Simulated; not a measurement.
# RuNa2H2, PBE with spin-orbit coupling: a self-consistent calculation at fixed positions

Program: an electronic-structure code (development build), plane waves with its own PAW datasets. The cell is a known structure type with other elements put in, then strained and with its atoms displaced. It was generated, and needn't be a real material.

## Input

Lengths are in Å, energies in eV and positions fractional. Keys for the starting density, mixing and convergence are left out.

```yaml
crystal:
  lattice:
    - [3.870028, 0.083964, -0.162996]
    - [-1.862298, 3.403638, 0.048678]
    - [-0.240104, -0.055824, 5.59735]
  atoms:
    - { symbol: Ru, position: [0.997417, 0.992595, 0.995358] }
    - { symbol: Na, position: [0.345025, 0.658071, 0.215441] }
    - { symbol: Na, position: [0.66807, 0.329275, 0.783668] }
    - { symbol: H, position: [0.341759, 0.678368, 0.448245] }
    - { symbol: H, position: [0.676732, 0.335558, 0.548098] }
kpoints:
  mp_grid: { grid: [5, 5, 3], shift: [0.5, 0.0, 0.0] }
magnetization:
  noncollinear: true
  spin_orbit: true
scf:
  occupations: { method: methfessel_paxton, width: 0.0378 }
hamiltonian:
  pseudopotentials: { kind: paw_fr }
  xc: pbe
basis:
  ecutwfc: 420
```

## Result

- Free energy: -8872.5211 eV per cell, -1774.5042 eV per atom (its zero depends on the PAW datasets)
- Energy extrapolated to zero smearing: -8872.5209 eV per cell
- Valence electrons: 36
- k-points at the start of the run: 38
- Spin: spinor wavefunctions, with every site's spin moment under 0.01 μB

Electrons near each atom are the smooth valence density's integral over a sphere (radii in Å: Ru 1.40, Na 1.40, H 0.66). The spheres may overlap, only waves up to 11 Å⁻¹ are summed, and the values aren't ionic charges.

| Atom | Electrons |
|---|---|
| Ru 1 | 14.92 |
| Na 2 | 9.00 |
| Na 3 | 9.02 |
| H 4 | 0.59 |
| H 5 | 0.59 |

Long-wave Fourier components of the smooth valence density, as its integral over the cell times exp(-iG·r), in electrons:

| h k l | d, Å | Re | Im |
|---|---|---|---|
| 0 0 1 | 5.582 | 15.3 | 0.39 |
| 0 1 0 | 3.443 | 2.93 | 0.26 |
| 1 0 0 | 3.426 | 2.64 | 0.53 |
| 1 -1 0 | 3.307 | 3.39 | 0.20 |
| 1 0 -1 | 3.035 | 20.3 | -0.62 |
| 0 1 -1 | 2.953 | -2.60 | -0.31 |
| 1 -1 -1 | 2.929 | -2.75 | 0.48 |
| 0 1 1 | 2.909 | 19.9 | 1.08 |
| 1 0 1 | 2.817 | -2.68 | 0.86 |
| 0 0 2 | 2.791 | -1.33 | 0.48 |
| 1 -1 1 | 2.768 | 19.7 | -0.77 |
| 1 0 -2 | 2.258 | 15.8 | -0.67 |
| 1 -1 -2 | 2.204 | 7.42 | -0.66 |
| 0 1 -2 | 2.186 | 8.11 | -0.05 |

A later search on this cell and these settings reached a state 67 meV per atom lower, so the state above isn't the ground state.
